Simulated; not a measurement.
# Cr2F10Ca2Cl, a composed functional: a self-consistent calculation at fixed positions

Program: an electronic-structure code (development build), plane waves with its own PAW datasets. The cell is a crystal's, with a point defect. It was generated, and needn't be a real material.

## Input

Lengths are in Å, energies in eV and positions fractional. Keys for the starting density, mixing and convergence are left out.

```yaml
crystal:
  lattice:
    - [4.676565, 3.346309, 0.01495]
    - [4.764908, -3.469228, -0.021409]
    - [3.448573, -0.082918, -7.110446]
  atoms:
    - { symbol: Cr, position: [0.003452, 0.021777, 0.982678] }
    - { symbol: Cr, position: [0.968251, 0.006636, 0.52092] }
    - { symbol: F, position: [0.723751, 0.767997, 0.158738] }
    - { symbol: F, position: [0.22163, 0.268078, 0.349183] }
    - { symbol: F, position: [0.27013, 0.218591, 0.86274] }
    - { symbol: F, position: [0.812675, 0.757633, 0.619136] }
    - { symbol: Ca, position: [0.522256, 0.463723, 0.764409] }
    - { symbol: Ca, position: [0.443187, 0.511166, 0.270774] }
    - { symbol: F, position: [0.680692, 0.312817, 0.034215] }
    - { symbol: F, position: [0.660051, 0.34306, 0.47411] }
    - { symbol: F, position: [0.27352, 0.693016, 0.958336] }
    - { symbol: F, position: [0.285074, 0.751692, 0.541642] }
    - { symbol: F, position: [0.9536, 0.093532, 0.734937] }
    - { symbol: F, position: [0.072523, 0.910239, 0.249994] }
    - { symbol: Cl, position: [0.366913, 0.018839, 0.633721] }
kpoints:
  mp_grid: { grid: [4, 4, 3], shift: [0.5, 0.0, 0.5] }
magnetization:
  spin_polarized: false
scf:
  occupations: { method: fermi_dirac }
  lower_state_search: "off"
hamiltonian:
  pseudopotentials: { kind: paw }
  xc: { exchange: { rpbe: 0.6, b88: 0.4 }, correlation: pbesol }
total_charge: 1
basis:
  ecutwfc: 420
```

## Result

- Free energy: -19637.2988 eV per cell, -1309.1533 eV per atom (its zero depends on the PAW datasets)
- Energy extrapolated to zero smearing: -19636.9408 eV per cell
- Valence electrons: 124
- k-points at the start of the run: 24
- Spin: not polarised

Electrons near each atom are the smooth valence density's integral over a sphere (radii in Å: Cr 1.40, F 0.96, Ca 1.40, Cl 1.28). The spheres may overlap, only waves up to 11 Å⁻¹ are summed, and the values aren't ionic charges.

| Atom | Electrons |
|---|---|
| Cr 1 | 13.06 |
| Cr 2 | 13.66 |
| F 3 | 6.60 |
| F 4 | 6.68 |
| F 5 | 6.68 |
| F 6 | 6.70 |
| Ca 7 | 8.46 |
| Ca 8 | 8.61 |
| F 9 | 6.66 |
| F 10 | 6.69 |
| F 11 | 6.67 |
| F 12 | 6.66 |
| F 13 | 6.74 |
| F 14 | 6.63 |
| Cl 15 | 6.09 |

Long-wave Fourier components of the smooth valence density, as its integral over the cell times exp(-iG·r), in electrons:

| h k l | d, Å | Re | Im |
|---|---|---|---|
| 0 0 1 | 7.108 | -5.83 | 6.81 |
| 0 1 0 | 5.363 | 17.6 | -2.74 |
| 1 0 0 | 5.266 | 9.55 | -6.49 |
| 0 1 1 | 5.022 | 1.56 | 5.53 |
| 1 0 1 | 4.890 | 0.77 | 0.82 |
| 1 1 1 | 4.646 | 6.47 | 2.08 |
| 1 1 0 | 4.246 | 43.7 | -0.23 |
| 0 1 -1 | 3.794 | -7.57 | -10.1 |
| 1 0 -1 | 3.783 | -1.06 | -2.46 |
| 1 1 2 | 3.609 | 21.0 | 2.76 |
| 0 0 2 | 3.554 | 11.3 | -3.32 |
| 0 1 2 | 3.448 | 34.7 | -9.41 |
| 1 -1 0 | 3.407 | 40.1 | -6.15 |
| 1 0 2 | 3.387 | 34.0 | 2.35 |

This state isn't known to be the ground state.
